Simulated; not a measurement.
# Co4F12, PBEsol: a self-consistent calculation at fixed positions

Program: an electronic-structure code (development build), plane waves with its own PAW datasets. The cell is a known structure type with other elements put in, then strained and with its atoms displaced. It was generated, and needn't be a real material.

## Input

Lengths are in Å, energies in eV and positions fractional. Keys for the starting density, mixing and convergence are left out.

```yaml
crystal:
  lattice:
    - [-0.054446, 5.419983, 5.257172]
    - [5.255741, 0.014908, 5.187818]
    - [5.244506, 5.339393, 0.026144]
  atoms:
    - { symbol: Co, position: [0.038332, 0.975913, 0.008974] }
    - { symbol: Co, position: [0.556928, 0.022927, 0.945691] }
    - { symbol: Co, position: [0.994597, 0.014999, 0.485067] }
    - { symbol: Co, position: [0.970671, 0.543589, 0.028405] }
    - { symbol: F, position: [0.923356, 0.313355, 0.277535] }
    - { symbol: F, position: [0.065078, 0.699633, 0.045284] }
    - { symbol: F, position: [0.311723, 0.957003, 0.95309] }
    - { symbol: F, position: [0.685847, 0.058558, 0.681575] }
    - { symbol: F, position: [0.340286, 0.906872, 0.330866] }
    - { symbol: F, position: [0.047256, 0.06491, 0.690224] }
    - { symbol: F, position: [0.976249, 0.289082, 0.946555] }
    - { symbol: F, position: [0.695009, 0.700102, 0.056266] }
    - { symbol: F, position: [0.047745, 0.686662, 0.677506] }
    - { symbol: F, position: [0.31753, 0.340031, 0.915717] }
    - { symbol: F, position: [0.689246, 0.080815, 0.056405] }
    - { symbol: F, position: [0.926677, 0.923025, 0.334989] }
kpoints:
  mp_grid: { grid: [3, 3, 3], shift: [0.0, 0.5, 0.0] }
magnetization:
  spin_polarized: false
scf:
  occupations: { method: fermi_dirac, width: 0.1126 }
  lower_state_search: "off"
hamiltonian:
  pseudopotentials: { kind: paw }
  xc: pbesol
basis:
  ecutwfc: 420
```

## Result

- Free energy: -29964.4329 eV per cell, -1872.7771 eV per atom (its zero depends on the PAW datasets)
- Energy extrapolated to zero smearing: -29964.0203 eV per cell
- Valence electrons: 152
- k-points at the start of the run: 14
- Spin: not polarised

Electrons near each atom are the smooth valence density's integral over a sphere (radii in Å: Co 1.39, F 0.96). The spheres may overlap, only waves up to 11 Å⁻¹ are summed, and the values aren't ionic charges.

| Atom | Electrons |
|---|---|
| Co 1 | 16.88 |
| Co 2 | 17.36 |
| Co 3 | 16.61 |
| Co 4 | 17.61 |
| F 5 | 6.69 |
| F 6 | 6.77 |
| F 7 | 6.65 |
| F 8 | 6.76 |
| F 9 | 6.52 |
| F 10 | 6.61 |
| F 11 | 6.58 |
| F 12 | 6.66 |
| F 13 | 6.56 |
| F 14 | 6.55 |
| F 15 | 6.59 |
| F 16 | 6.61 |

Long-wave Fourier components of the smooth valence density, as the integral over the cell of the density times exp(-iG·r), in electrons:

| h k l | d, Å | Re | Im |
|---|---|---|---|
| 1 0 0 | 6.181 | 51.8 | 6.03 |
| 1 1 1 | 6.097 | -53.1 | 1.22 |
| 0 1 0 | 6.073 | 52.0 | 3.56 |
| 0 0 1 | 6.058 | 50.5 | 1.30 |
| 1 0 1 | 5.371 | 2.70 | -5.68 |
| 0 1 1 | 5.277 | 1.51 | 7.70 |
| 1 1 0 | 5.209 | 1.72 | 8.58 |
| 1 -1 0 | 3.788 | -8.15 | -3.82 |
| 2 1 1 | 3.773 | 6.70 | -15.7 |
| 1 1 2 | 3.741 | 7.60 | 3.20 |
| 1 0 -1 | 3.722 | -7.11 | 9.25 |
| 0 1 -1 | 3.706 | -12.3 | -3.11 |
| 1 2 1 | 3.692 | 7.33 | -4.12 |
| 2 0 1 | 3.254 | 28.0 | -12.6 |

This state isn't known to be the ground state. Spin polarisation was switched off, and a magnetic state may lie much lower.
